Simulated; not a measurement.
# Ce4Ge4Rh4, PBE: a self-consistent calculation at fixed positions

Program: an electronic-structure code (development build), plane waves with its own PAW datasets. The cell is a known structure type with other elements put in, then strained and with its atoms displaced. It was generated, and needn't be a real material.

## Input

Lengths are in Å, energies in eV and positions fractional. Keys for the starting density, mixing and convergence are left out.

```yaml
crystal:
  lattice:
    - [7.314928, 0.067131, 0.014505]
    - [0.038382, 4.203659, 0.005077]
    - [0.014179, 0.00868, 7.237281]
  atoms:
    - { symbol: Ce, position: [0.992529, 0.253757, 0.733888] }
    - { symbol: Ce, position: [0.503192, 0.772342, 0.213537] }
    - { symbol: Ce, position: [0.501197, 0.278326, 0.78216] }
    - { symbol: Ce, position: [0.004101, 0.789258, 0.238423] }
    - { symbol: Ge, position: [0.238445, 0.239394, 0.098665] }
    - { symbol: Ge, position: [0.261119, 0.732051, 0.574187] }
    - { symbol: Ge, position: [0.73638, 0.286255, 0.403656] }
    - { symbol: Ge, position: [0.771028, 0.764195, 0.927354] }
    - { symbol: Rh, position: [0.287681, 0.252888, 0.427913] }
    - { symbol: Rh, position: [0.236017, 0.76466, 0.940145] }
    - { symbol: Rh, position: [0.758178, 0.247111, 0.064935] }
    - { symbol: Rh, position: [0.711389, 0.757642, 0.563406] }
kpoints:
  mp_grid: { grid: [3, 4, 3], shift: [0.5, 0.0, 0.5] }
magnetization:
  spin_polarized: false
scf:
  occupations: { method: fermi_dirac }
  lower_state_search: "off"
hamiltonian:
  pseudopotentials: { kind: paw }
  xc: pbe
basis:
  ecutwfc: 420
```

## Result

- Free energy: -69102.1876 eV per cell, -5758.5156 eV per atom (its zero depends on the PAW datasets)
- Energy extrapolated to zero smearing: -69101.9279 eV per cell
- Valence electrons: 172
- k-points at the start of the run: 19
- Spin: not polarised

Electrons near each atom are the smooth valence density's integral over a sphere (radii in Å: Ce 1.40, Ge 1.40, Rh 1.40). The spheres may overlap, only waves up to 11 Å⁻¹ are summed, and the values aren't ionic charges.

| Atom | Electrons |
|---|---|
| Ce 1 | 9.44 |
| Ce 2 | 9.55 |
| Ce 3 | 9.50 |
| Ce 4 | 9.54 |
| Ge 5 | 13.62 |
| Ge 6 | 13.39 |
| Ge 7 | 13.42 |
| Ge 8 | 13.64 |
| Rh 9 | 16.58 |
| Rh 10 | 16.60 |
| Rh 11 | 16.75 |
| Rh 12 | 16.46 |

Long-wave Fourier components of the smooth valence density, as its integral over the cell times exp(-iG·r), in electrons:

| h k l | d, Å | Re | Im |
|---|---|---|---|
| 1 0 0 | 7.314 | -4.62 | 0.41 |
| 0 0 1 | 7.237 | 4.38 | -4.60 |
| 1 0 1 | 5.154 | 6.87 | 2.01 |
| 1 0 -1 | 5.134 | 9.13 | 0.74 |
| 0 1 0 | 4.203 | 1.12 | 0.02 |
| 1 1 0 | 3.673 | 2.78 | -0.18 |
| 2 0 0 | 3.657 | -64.3 | -0.19 |
| 0 1 1 | 3.638 | -12.0 | -1.03 |
| 0 1 -1 | 3.631 | 23.2 | 3.07 |
| 0 0 2 | 3.619 | 31.0 | -2.33 |
| 1 -1 0 | 3.616 | 1.40 | -2.08 |
| 1 1 1 | 3.281 | 6.63 | 2.43 |
| 1 1 -1 | 3.270 | 7.99 | 0.52 |
| 2 0 1 | 3.269 | 0.88 | 4.28 |

This state isn't known to be the ground state.
